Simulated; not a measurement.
# Au5O6H2, PBE: a self-consistent calculation at fixed positions

Program: an electronic-structure code (development build), plane waves with its own PAW datasets. The cell is a known structure type with other elements put in, then strained and with its atoms displaced. It was generated, and needn't be a real material.

## Input

Lengths are in Å, energies in eV and positions fractional. Keys for the starting density, mixing and convergence are left out.

```yaml
crystal:
  lattice:
    - [5.249583, 0.10297, 0.062828]
    - [-2.535617, 4.711579, 0.081643]
    - [0.067891, 0.141068, 5.683465]
  atoms:
    - { symbol: Au, position: [0.483916, 0.015244, 0.969462] }
    - { symbol: Au, position: [0.017577, 0.526038, 0.035281] }
    - { symbol: Au, position: [0.46696, 0.45635, 0.006128] }
    - { symbol: O, position: [0.317528, 0.95803, 0.678551] }
    - { symbol: O, position: [0.034304, 0.391796, 0.705642] }
    - { symbol: O, position: [0.605666, 0.604743, 0.701359] }
    - { symbol: O, position: [0.968207, 0.629136, 0.336225] }
    - { symbol: O, position: [0.620444, 0.013312, 0.354893] }
    - { symbol: O, position: [0.379754, 0.337407, 0.300385] }
    - { symbol: Au, position: [0.013184, 0.989157, 0.22258] }
    - { symbol: Au, position: [0.961942, 0.012006, 0.746238] }
    - { symbol: H, position: [0.692007, 0.327115, 0.508343] }
    - { symbol: H, position: [0.35288, 0.686992, 0.487391] }
kpoints:
  mp_grid: { grid: [4, 4, 3], shift: [0.5, 0.0, 0.0] }
magnetization:
  spin_polarized: false
scf:
  occupations: { method: fermi_dirac }
  lower_state_search: "off"
hamiltonian:
  pseudopotentials: { kind: paw }
  xc: pbe
basis:
  ecutwfc: 420
```

## Result

- Free energy: -69157.3924 eV per cell, -5319.7994 eV per atom (its zero depends on the PAW datasets)
- Energy extrapolated to zero smearing: -69157.2625 eV per cell
- Valence electrons: 133
- k-points at the start of the run: 24
- Spin: not polarised

Electrons near each atom are the smooth valence density's integral over a sphere (radii in Å: Au 1.40, O 0.95, H 0.66). The spheres may overlap, only waves up to 11 Å⁻¹ are summed, and the values aren't ionic charges.

| Atom | Electrons |
|---|---|
| Au 1 | 18.32 |
| Au 2 | 18.39 |
| Au 3 | 18.98 |
| O 4 | 5.63 |
| O 5 | 5.61 |
| O 6 | 5.61 |
| O 7 | 5.70 |
| O 8 | 5.40 |
| O 9 | 5.77 |
| Au 10 | 18.21 |
| Au 11 | 18.19 |
| H 12 | 0.34 |
| H 13 | 0.34 |

Long-wave Fourier components of the smooth valence density, as its integral over the cell times exp(-iG·r), in electrons:

| h k l | d, Å | Re | Im |
|---|---|---|---|
| 0 0 1 | 5.677 | 35.4 | 0.31 |
| 0 1 0 | 4.756 | 11.0 | -3.03 |
| 1 0 0 | 4.668 | 10.6 | -5.53 |
| 1 -1 0 | 4.522 | 10.3 | -4.80 |
| 0 1 1 | 3.735 | -10.2 | 1.00 |
| 1 0 1 | 3.685 | -11.2 | -10.1 |
| 0 1 -1 | 3.563 | -10.4 | -7.81 |
| 1 -1 -1 | 3.543 | 1.33 | -2.68 |
| 1 -1 1 | 3.532 | -15.1 | -4.02 |
| 1 0 -1 | 3.531 | -6.76 | -2.15 |
| 0 0 2 | 2.839 | -4.97 | -3.32 |
| 1 1 0 | 2.760 | 0.44 | 8.81 |
| 1 -2 0 | 2.670 | -0.73 | 5.59 |
| 2 -1 0 | 2.623 | -2.05 | 5.11 |

This state isn't known to be the ground state.
